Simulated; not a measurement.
# IIr2Si2, r2SCAN: a self-consistent calculation at fixed positions

Program: an electronic-structure code (development build), plane waves with its own PAW datasets. The cell is a known structure type with other elements put in, at an estimated volume. It was generated, and needn't be a real material.

## Input

Lengths are in Å, energies in eV and positions fractional. Keys for the starting density, mixing and convergence are left out.

```yaml
crystal:
  lattice:
    - [0.0, 4.30336, 0.0]
    - [4.30336, 0.0, 0.0]
    - [2.15168, 2.15168, -5.352411]
  atoms:
    - { symbol: I, position: [0.0, 0.0, 0.0] }
    - { symbol: Ir, position: [0.75, 0.25, 0.5] }
    - { symbol: Ir, position: [0.25, 0.75, 0.5] }
    - { symbol: Si, position: [0.3758, 0.3758, 0.2484] }
    - { symbol: Si, position: [0.6242, 0.6242, 0.7516] }
kpoints:
  mp_grid: { grid: [5, 5, 4], shift: [0.5, 0.5, 0.5] }
magnetization:
  spin_polarized: false
scf:
  occupations: { method: fermi_dirac, width: 0.0147 }
  lower_state_search: "off"
hamiltonian:
  pseudopotentials: { kind: paw }
  xc: r2scan
basis:
  ecutwfc: 500
```

## Result

- Free energy: -32703.0243 eV per cell, -6540.6049 eV per atom (its zero depends on the PAW datasets)
- Energy extrapolated to zero smearing: -32703.0230 eV per cell
- Valence electrons: 59
- k-points at the start of the run: 30
- Spin: not polarised

Electrons near each atom are the smooth valence density's integral over a sphere (radii in Å: I 1.40, Ir 1.40, Si 1.40). The spheres may overlap, only waves up to 11 Å⁻¹ are summed, and the values aren't ionic charges.

| Atom | Electrons |
|---|---|
| I 1 | 15.00 |
| Ir 2 | 15.91 |
| Ir 3 | 15.91 |
| Si 4 | 3.36 |
| Si 5 | 3.36 |

Long-wave Fourier components of the smooth valence density, as its integral over the cell times exp(-iG·r), in electrons:

| h k l | d, Å | Re | Im |
|---|---|---|---|
| 0 0 1 | 5.352 | -14.3 | 0.00 |
| 0 1 0 | 3.993 | 9.67 | 0.00 |
| 0 1 1 | 3.993 | 9.67 | 0.00 |
| 1 0 0 | 3.993 | 9.67 | 0.00 |
| 1 0 1 | 3.993 | 9.67 | 0.00 |
| 1 1 1 | 3.043 | -7.96 | 0.00 |
| 1 -1 0 | 3.043 | -7.95 | 0.00 |
| 0 1 2 | 2.747 | 10.4 | 0.00 |
| 0 1 -1 | 2.747 | 10.4 | 0.00 |
| 1 0 2 | 2.747 | 10.4 | 0.00 |
| 1 0 -1 | 2.747 | 10.4 | 0.00 |
| 0 0 2 | 2.676 | 25.4 | 0.00 |
| 1 1 0 | 2.645 | 26.3 | 0.00 |
| 1 1 2 | 2.645 | 26.3 | 0.00 |

This state isn't known to be the ground state.
